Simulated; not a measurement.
# Ce2B4Ru4, BLYP +U: a self-consistent calculation at fixed positions

Program: an electronic-structure code (development build), plane waves with its own PAW datasets. The cell is strained, with displaced atoms. It was generated, and needn't be a real material.

## Input

Lengths are in Å, energies in eV and positions fractional. Keys for the starting density, mixing and convergence are left out.

```yaml
crystal:
  lattice:
    - [-3.305065, 4.604361, -0.001968]
    - [3.312091, 0.002853, 5.08817]
    - [3.317138, 4.613007, -0.000687]
  atoms:
    - { symbol: Ce, position: [0.274865, 0.500181, 0.227412] }
    - { symbol: B, position: [0.561824, 0.498554, 0.5712] }
    - { symbol: B, position: [0.90849, 0.490034, 0.955655] }
    - { symbol: B, position: [0.330613, 0.002818, 0.304348] }
    - { symbol: B, position: [0.662938, 0.957426, 0.727524] }
    - { symbol: Ce, position: [0.005505, 0.000658, 0.006172] }
    - { symbol: Ru, position: [0.902614, 0.782803, 0.592427] }
    - { symbol: Ru, position: [0.591951, 0.216309, 0.918241] }
    - { symbol: Ru, position: [0.3803, 0.736383, 0.62453] }
    - { symbol: Ru, position: [0.624306, 0.263969, 0.381391] }
kpoints:
  mp_grid: { grid: [4, 4, 4], shift: [0.0, 0.0, 0.0] }
magnetization:
  spin_polarized: false
scf:
  occupations: { method: fermi_dirac }
hamiltonian:
  pseudopotentials: { kind: paw }
  xc: blyp
  hubbard:
    projectors: all-electron-ortho-atomic
    sites:
      - { species: Ce, l: f, u_eff: 3.14 }
      - { species: Ru, l: d, u_eff: 3.73 }
basis:
  ecutwfc: 420
```

## Result

- Free energy: -37371.9559 eV per cell, -3737.1956 eV per atom (its zero depends on the PAW datasets)
- Energy extrapolated to zero smearing: -37371.8078 eV per cell
- Valence electrons: 100
- k-points at the start of the run: 36
- Spin: not polarised

Electrons near each atom are the smooth valence density's integral over a sphere (radii in Å: Ce 1.40, B 1.15, Ru 1.40). The spheres may overlap, only waves up to 11 Å⁻¹ are summed, and the values aren't ionic charges.

| Atom | Electrons |
|---|---|
| Ce 1 | 9.26 |
| B 2 | 3.02 |
| B 3 | 2.88 |
| B 4 | 3.33 |
| B 5 | 2.95 |
| Ce 6 | 9.26 |
| Ru 7 | 15.56 |
| Ru 8 | 15.68 |
| Ru 9 | 15.58 |
| Ru 10 | 15.57 |

Eigenvalues of the Hubbard occupation matrices (for one spin):

- Ce 1 4f: 0.01 0.02 0.02 0.02 0.03 0.04 0.35
- Ce 6 4f: 0.01 0.02 0.02 0.02 0.03 0.04 0.35
- Ru 7 4d: 0.68 0.69 0.73 0.79 0.79
- Ru 8 4d: 0.66 0.72 0.73 0.78 0.80
- Ru 9 4d: 0.67 0.71 0.72 0.77 0.81
- Ru 10 4d: 0.67 0.70 0.72 0.79 0.81

Long-wave Fourier components of the smooth valence density, as its integral over the cell times exp(-iG·r), in electrons:

| h k l | d, Å | Re | Im |
|---|---|---|---|
| 0 1 0 | 5.088 | 3.15 | 0.40 |
| 0 0 1 | 4.759 | -10.3 | 7.45 |
| 0 1 1 | 4.759 | -11.9 | -12.9 |
| 1 -1 0 | 4.751 | -8.56 | -12.1 |
| 1 0 0 | 4.749 | -14.8 | 8.82 |
| 1 0 1 | 4.609 | -0.24 | -0.61 |
| 1 -1 1 | 3.417 | -1.49 | 0.35 |
| 1 1 1 | 3.415 | 1.22 | -0.57 |
| 1 -1 -1 | 3.311 | 0.63 | 0.25 |
| 0 1 -1 | 2.870 | 18.0 | -20.6 |
| 0 2 1 | 2.870 | 18.6 | -19.3 |
| 1 -2 0 | 2.869 | 18.7 | -19.1 |
| 1 1 0 | 2.867 | 17.1 | 19.6 |
| 1 -2 -1 | 2.776 | 8.82 | -1.19 |

This state isn't known to be the ground state.
